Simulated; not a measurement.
# K2PtCl6, PBE: a self-consistent calculation at fixed positions

Program: an electronic-structure code (development build), plane waves with its own PAW datasets. The cell is strained, with displaced atoms. It was generated, and needn't be a real material.

## Input

Lengths are in Å, energies in eV and positions fractional. Keys for the starting density, mixing and convergence are left out.

```yaml
crystal:
  lattice:
    - [-0.075295, 4.744502, 4.828625]
    - [4.765384, -0.165285, 4.918615]
    - [4.507798, 4.576906, 0.092301]
  atoms:
    - { symbol: K, position: [0.249665, 0.283983, 0.253057] }
    - { symbol: K, position: [0.749038, 0.743814, 0.74048] }
    - { symbol: Pt, position: [0.979313, 0.985973, 0.042625] }
    - { symbol: Cl, position: [0.776612, 0.24471, 0.24265] }
    - { symbol: Cl, position: [0.216885, 0.764332, 0.275339] }
    - { symbol: Cl, position: [0.26225, 0.725881, 0.768567] }
    - { symbol: Cl, position: [0.738805, 0.254847, 0.74849] }
    - { symbol: Cl, position: [0.263672, 0.240055, 0.733357] }
    - { symbol: Cl, position: [0.77689, 0.753344, 0.216685] }
kpoints:
  mp_grid: { grid: [3, 3, 4], shift: [0.0, 0.5, 0.5] }
magnetization:
  spin_polarized: false
scf:
  occupations: { method: gaussian, width: 0.108 }
  lower_state_search: "off"
hamiltonian:
  pseudopotentials: { kind: paw }
  xc: pbe
basis:
  ecutwfc: 420
```

## Result

- Free energy: -22084.8040 eV per cell, -2453.8671 eV per atom (its zero depends on the PAW datasets)
- Energy extrapolated to zero smearing: -22084.8040 eV per cell
- Valence electrons: 78
- k-points at the start of the run: 18
- Spin: not polarised

Electrons near each atom are the smooth valence density's integral over a sphere (radii in Å: K 1.40, Pt 1.40, Cl 1.28). The spheres may overlap, only waves up to 11 Å⁻¹ are summed, and the values aren't ionic charges.

| Atom | Electrons |
|---|---|
| K 1 | 7.83 |
| K 2 | 7.82 |
| Pt 3 | 17.28 |
| Cl 4 | 6.36 |
| Cl 5 | 6.30 |
| Cl 6 | 6.18 |
| Cl 7 | 6.17 |
| Cl 8 | 6.17 |
| Cl 9 | 6.41 |

Long-wave Fourier components of the smooth valence density, as the integral over the cell of the density times exp(-iG·r), in electrons:

| h k l | d, Å | Re | Im |
|---|---|---|---|
| 0 1 0 | 5.680 | 13.5 | 1.35 |
| 1 0 0 | 5.539 | 16.8 | 1.85 |
| 1 1 1 | 5.417 | 17.0 | -0.83 |
| 0 0 1 | 5.278 | 14.4 | -3.63 |
| 1 1 0 | 4.825 | 11.2 | 5.95 |
| 1 0 1 | 4.734 | 11.0 | -4.36 |
| 0 1 1 | 4.663 | 10.8 | -1.81 |
| 1 -1 0 | 3.446 | 14.9 | 0.46 |
| 1 2 1 | 3.419 | 14.1 | -2.42 |
| 2 1 1 | 3.384 | 14.4 | -1.73 |
| 0 1 -1 | 3.375 | 13.7 | 4.95 |
| 1 0 -1 | 3.290 | 13.6 | 8.87 |
| 1 1 2 | 3.211 | 13.3 | -1.15 |
| 1 2 0 | 2.945 | 10.5 | 2.74 |

This state isn't known to be the ground state.
